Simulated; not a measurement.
# S8Ga2Tb3Na, r2SCAN: a self-consistent calculation at fixed positions

Program: an electronic-structure code (development build), plane waves with its own PAW datasets. The cell is a known structure type with other elements put in, then strained and with its atoms displaced. It was generated, and needn't be a real material.

## Input

Lengths are in Å, energies in eV and positions fractional. Keys for the starting density, mixing and convergence are left out.

```yaml
crystal:
  lattice:
    - [7.655971, 0.024826, -0.018984]
    - [-3.806486, 6.806614, 0.017949]
    - [-0.015301, 0.00787, 6.309383]
  atoms:
    - { symbol: S, position: [0.340604, 0.679347, 0.748768] }
    - { symbol: S, position: [0.66752, 0.303125, 0.261885] }
    - { symbol: S, position: [0.653893, 0.83742, 0.233292] }
    - { symbol: S, position: [0.184084, 0.818518, 0.243446] }
    - { symbol: S, position: [0.185678, 0.357737, 0.2261] }
    - { symbol: S, position: [0.814727, 0.643959, 0.751946] }
    - { symbol: S, position: [0.830106, 0.15949, 0.750053] }
    - { symbol: S, position: [0.341958, 0.170487, 0.771872] }
    - { symbol: Ga, position: [0.340763, 0.672984, 0.368885] }
    - { symbol: Ga, position: [0.649012, 0.340929, 0.624664] }
    - { symbol: Tb, position: [0.484974, 0.999247, 0.031299] }
    - { symbol: Tb, position: [0.018748, 0.511155, 0.991726] }
    - { symbol: Tb, position: [0.476175, 0.480685, 0.988605] }
    - { symbol: Na, position: [0.016235, 0.008011, 0.50109] }
kpoints:
  mp_grid: { grid: [3, 3, 3], shift: [0.5, 0.0, 0.5] }
magnetization:
  spin_polarized: false
scf:
  occupations: { method: fermi_dirac }
  lower_state_search: standard
hamiltonian:
  pseudopotentials: { kind: paw }
  xc: r2scan
basis:
  ecutwfc: 500
```

## Result

- Free energy: -46191.0399 eV per cell, -3299.3600 eV per atom (its zero depends on the PAW datasets)
- Energy extrapolated to zero smearing: -46191.0271 eV per cell
- Valence electrons: 140
- k-points at the start of the run: 14
- Spin: not polarised

Electrons near each atom are the smooth valence density's integral over a sphere (radii in Å: S 1.32, Ga 1.40, Tb 1.40, Na 1.40). The spheres may overlap, only waves up to 11 Å⁻¹ are summed, and the values aren't ionic charges.

| Atom | Electrons |
|---|---|
| S 1 | 5.45 |
| S 2 | 5.43 |
| S 3 | 5.43 |
| S 4 | 5.61 |
| S 5 | 5.51 |
| S 6 | 5.43 |
| S 7 | 5.28 |
| S 8 | 5.50 |
| Ga 9 | 12.41 |
| Ga 10 | 12.26 |
| Tb 11 | 16.99 |
| Tb 12 | 16.83 |
| Tb 13 | 16.93 |
| Na 14 | 8.24 |

Long-wave Fourier components of the smooth valence density, as its integral over the cell times exp(-iG·r), in electrons:

| h k l | d, Å | Re | Im |
|---|---|---|---|
| 0 1 0 | 6.819 | -20.4 | -0.68 |
| 1 0 0 | 6.694 | -24.2 | -7.30 |
| 1 -1 0 | 6.658 | -21.0 | 0.09 |
| 0 0 1 | 6.309 | 26.5 | -1.32 |
| 0 1 1 | 4.637 | -0.92 | -5.72 |
| 0 1 -1 | 4.625 | -28.5 | 4.69 |
| 1 0 -1 | 4.598 | 0.29 | -8.42 |
| 1 -1 -1 | 4.592 | -29.7 | -4.60 |
| 1 0 1 | 4.584 | -27.5 | -2.88 |
| 1 -1 1 | 4.567 | 0.11 | 7.60 |
| 1 1 0 | 3.920 | 13.6 | 4.10 |
| 1 -2 0 | 3.898 | 13.5 | 3.63 |
| 2 -1 0 | 3.828 | 13.6 | 3.42 |
| 0 2 0 | 3.409 | 22.1 | 0.70 |

This state isn't known to be the ground state.
